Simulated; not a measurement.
# La2P2Al2, PBE: a self-consistent calculation at fixed positions

Program: an electronic-structure code (development build), plane waves with its own PAW datasets. The cell is a known structure type with other elements put in, then strained and with its atoms displaced. It was generated, and needn't be a real material.

## Input

Lengths are in Å, energies in eV and positions fractional. Keys for the starting density, mixing and convergence are left out.

```yaml
crystal:
  lattice:
    - [0.115471, 4.388276, 0.017689]
    - [4.335634, 0.115471, -0.108591]
    - [2.41123, 2.221628, -7.239759]
  atoms:
    - { symbol: La, position: [0.02483, 0.999789, 0.997787] }
    - { symbol: La, position: [0.743465, 0.253144, 0.493365] }
    - { symbol: P, position: [0.395827, 0.438148, 0.16855] }
    - { symbol: P, position: [0.167232, 0.668127, 0.66079] }
    - { symbol: Al, position: [0.61108, 0.596278, 0.824101] }
    - { symbol: Al, position: [0.334822, 0.817764, 0.335578] }
kpoints:
  mp_grid: { grid: [4, 5, 3], shift: [0.0, 0.5, 0.5] }
magnetization:
  spin_polarized: false
scf:
  occupations: { method: fermi_dirac }
  lower_state_search: "off"
hamiltonian:
  pseudopotentials: { kind: paw }
  xc: pbe
basis:
  ecutwfc: 420
```

## Result

- Free energy: -15091.3071 eV per cell, -2515.2179 eV per atom (its zero depends on the PAW datasets)
- Energy extrapolated to zero smearing: -15091.2475 eV per cell
- Valence electrons: 38
- k-points at the start of the run: 31
- Spin: not polarised

Electrons near each atom are the smooth valence density's integral over a sphere (radii in Å: La 1.40, P 1.39, Al 1.40). The spheres may overlap, only waves up to 11 Å⁻¹ are summed, and the values aren't ionic charges.

| Atom | Electrons |
|---|---|
| La 1 | 8.23 |
| La 2 | 8.24 |
| P 3 | 4.58 |
| P 4 | 4.61 |
| Al 5 | 2.21 |
| Al 6 | 2.31 |

Long-wave Fourier components of the smooth valence density, as its integral over the cell times exp(-iG·r), in electrons:

| h k l | d, Å | Re | Im |
|---|---|---|---|
| 0 0 1 | 7.187 | -0.32 | -0.28 |
| 1 0 0 | 4.205 | 3.33 | 0.63 |
| 0 1 1 | 4.203 | 2.05 | 3.88 |
| 1 0 1 | 4.181 | 3.49 | -2.74 |
| 0 1 0 | 4.086 | 1.40 | -2.75 |
| 0 0 2 | 3.594 | 6.98 | -2.12 |
| 0 1 2 | 3.296 | 6.70 | -2.94 |
| 1 0 -1 | 3.251 | 3.46 | -6.60 |
| 1 0 2 | 3.218 | 2.12 | 5.00 |
| 1 1 1 | 3.165 | -0.06 | -1.18 |
| 0 1 -1 | 3.132 | 5.67 | 2.58 |
| 1 -1 0 | 3.001 | -0.13 | -0.37 |
| 1 1 2 | 2.929 | 9.79 | -2.31 |
| 1 1 0 | 2.865 | 9.23 | 1.67 |

This state isn't known to be the ground state.
